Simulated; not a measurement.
# Sc5Pd4Si6, r2SCAN: a self-consistent calculation at fixed positions

Program: an electronic-structure code (development build), plane waves with its own PAW datasets. The cell is strained, with displaced atoms. It was generated, and needn't be a real material.

## Input

Lengths are in Å, energies in eV and positions fractional. Keys for the starting density, mixing and convergence are left out.

```yaml
crystal:
  lattice:
    - [-1.843539, 4.92347, 6.423068]
    - [3.787607, 0.022406, 0.014273]
    - [1.896839, 4.58472, -6.163439]
  atoms:
    - { symbol: Sc, position: [0.993925, 0.010114, 0.988366] }
    - { symbol: Sc, position: [0.260859, 0.281597, 0.714825] }
    - { symbol: Sc, position: [0.733193, 0.725147, 0.269573] }
    - { symbol: Sc, position: [0.674693, 0.519523, 0.66921] }
    - { symbol: Sc, position: [0.318503, 0.484125, 0.332693] }
    - { symbol: Pd, position: [0.437831, 0.146213, 0.100987] }
    - { symbol: Pd, position: [0.909069, 0.156167, 0.574187] }
    - { symbol: Pd, position: [0.571284, 0.857695, 0.894984] }
    - { symbol: Pd, position: [0.116545, 0.828409, 0.435693] }
    - { symbol: Si, position: [0.729996, 0.360718, 0.014672] }
    - { symbol: Si, position: [0.977633, 0.328767, 0.265008] }
    - { symbol: Si, position: [0.268905, 0.649174, 0.9929] }
    - { symbol: Si, position: [0.025719, 0.639235, 0.737539] }
    - { symbol: Si, position: [0.413216, 0.890644, 0.600135] }
    - { symbol: Si, position: [0.586479, 0.085234, 0.397867] }
kpoints:
  mp_grid: { grid: [3, 5, 3], shift: [0.5, 0.0, 0.0] }
magnetization:
  spin_polarized: false
scf:
  occupations: { method: gaussian, width: 0.1345 }
  lower_state_search: "off"
hamiltonian:
  pseudopotentials: { kind: paw }
  xc: r2scan
basis:
  ecutwfc: 500
```

## Result

- Free energy: -42493.1485 eV per cell, -2832.8766 eV per atom (its zero depends on the PAW datasets)
- Energy extrapolated to zero smearing: -42493.1313 eV per cell
- Valence electrons: 151
- k-points at the start of the run: 23
- Spin: not polarised

Electrons near each atom are the smooth valence density's integral over a sphere (radii in Å: Sc 1.40, Pd 1.40, Si 1.40). The spheres may overlap, only waves up to 11 Å⁻¹ are summed, and the values aren't ionic charges.

| Atom | Electrons |
|---|---|
| Sc 1 | 9.55 |
| Sc 2 | 9.89 |
| Sc 3 | 9.85 |
| Sc 4 | 9.76 |
| Sc 5 | 9.81 |
| Pd 6 | 17.81 |
| Pd 7 | 17.74 |
| Pd 8 | 17.82 |
| Pd 9 | 17.78 |
| Si 10 | 3.95 |
| Si 11 | 3.84 |
| Si 12 | 3.86 |
| Si 13 | 3.97 |
| Si 14 | 4.10 |
| Si 15 | 3.97 |

Long-wave Fourier components of the smooth valence density, as its integral over the cell times exp(-iG·r), in electrons:

| h k l | d, Å | Re | Im |
|---|---|---|---|
| 1 0 0 | 7.793 | -4.48 | -1.19 |
| 0 0 1 | 7.385 | -6.19 | 1.71 |
| 1 0 -1 | 6.293 | -20.8 | 2.09 |
| 1 0 1 | 4.748 | -37.5 | 5.74 |
| 2 0 -1 | 3.919 | 9.45 | -1.21 |
| 2 0 0 | 3.896 | 10.3 | -2.72 |
| 1 0 -2 | 3.761 | 7.27 | -1.90 |
| 0 0 2 | 3.692 | 11.2 | -1.20 |
| 0 1 0 | 3.634 | 18.9 | 0.31 |
| 1 -1 -1 | 3.620 | 13.8 | -2.15 |
| 0 1 1 | 3.531 | 16.9 | -0.08 |
| 1 -1 0 | 3.504 | 12.2 | 2.48 |
| 2 0 -2 | 3.147 | -2.01 | 1.91 |
| 1 1 0 | 3.116 | -0.62 | -0.18 |

This state isn't known to be the ground state.
